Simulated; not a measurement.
# Bi2N2I2, LDA with spin-orbit coupling: a self-consistent calculation at fixed positions

Program: an electronic-structure code (development build), plane waves with its own PAW datasets. The cell is a known structure type with other elements put in, at an estimated volume. It was generated, and needn't be a real material.

## Input

Lengths are in Å, energies in eV and positions fractional. Keys for the starting density, mixing and convergence are left out.

```yaml
crystal:
  lattice:
    - [3.988886, 0.0, 0.0]
    - [0.0, 3.988886, 0.0]
    - [0.0, 0.0, 9.137902]
  atoms:
    - { symbol: Bi, position: [0.0, 0.5, 0.132] }
    - { symbol: Bi, position: [0.5, 0.0, 0.868] }
    - { symbol: "N", position: [0.0, 0.0, 0.0] }
    - { symbol: "N", position: [0.5, 0.5, 0.0] }
    - { symbol: I, position: [0.0, 0.5, 0.668] }
    - { symbol: I, position: [0.5, 0.0, 0.332] }
kpoints:
  mp_grid: { grid: [5, 5, 2], shift: [0.0, 0.0, 0.0] }
magnetization:
  noncollinear: true
  spin_orbit: true
scf:
  occupations: { method: fermi_dirac, width: 0.019 }
hamiltonian:
  pseudopotentials: { kind: paw_fr }
  xc: lda
basis:
  ecutwfc: 420
```

## Result

- Free energy: -39713.8635 eV per cell, -6618.9772 eV per atom (its zero depends on the PAW datasets)
- Energy extrapolated to zero smearing: -39713.8585 eV per cell
- Valence electrons: 74
- k-points at the start of the run: 12
- Spin: spinor wavefunctions, with every site's spin moment under 0.01 μB

Electrons near each atom are the smooth valence density's integral over a sphere (radii in Å: Bi 1.40, N 1.02, I 1.40). The spheres may overlap, only waves up to 11 Å⁻¹ are summed, and the values aren't ionic charges.

| Atom | Electrons |
|---|---|
| Bi 1 | 12.83 |
| Bi 2 | 12.83 |
| N 3 | 4.67 |
| N 4 | 4.67 |
| I 5 | 15.05 |
| I 6 | 15.05 |

Long-wave Fourier components of the smooth valence density, as its integral over the cell times exp(-iG·r), in electrons:

| h k l | d, Å | Re | Im |
|---|---|---|---|
| 0 0 1 | 9.138 | 12.5 | 0.00 |
| 0 0 2 | 4.569 | -7.05 | 0.00 |
| 0 1 1 | 3.656 | 0.00 | -6.54 |
| 0 1 -1 | 3.656 | 0.00 | 6.54 |
| 1 0 1 | 3.656 | 0.00 | 6.54 |
| 1 0 -1 | 3.656 | 0.00 | -6.54 |
| 0 0 3 | 3.046 | 14.5 | 0.00 |
| 0 1 2 | 3.005 | 0.00 | 33.0 |
| 0 1 -2 | 3.005 | 0.00 | -33.0 |
| 1 0 2 | 3.005 | 0.00 | -33.0 |
| 1 0 -2 | 3.005 | 0.00 | 33.0 |
| 1 1 0 | 2.821 | -27.4 | 0.00 |
| 1 -1 0 | 2.821 | -27.4 | 0.00 |
| 1 1 1 | 2.695 | 5.77 | 0.00 |

This state isn't known to be the ground state.
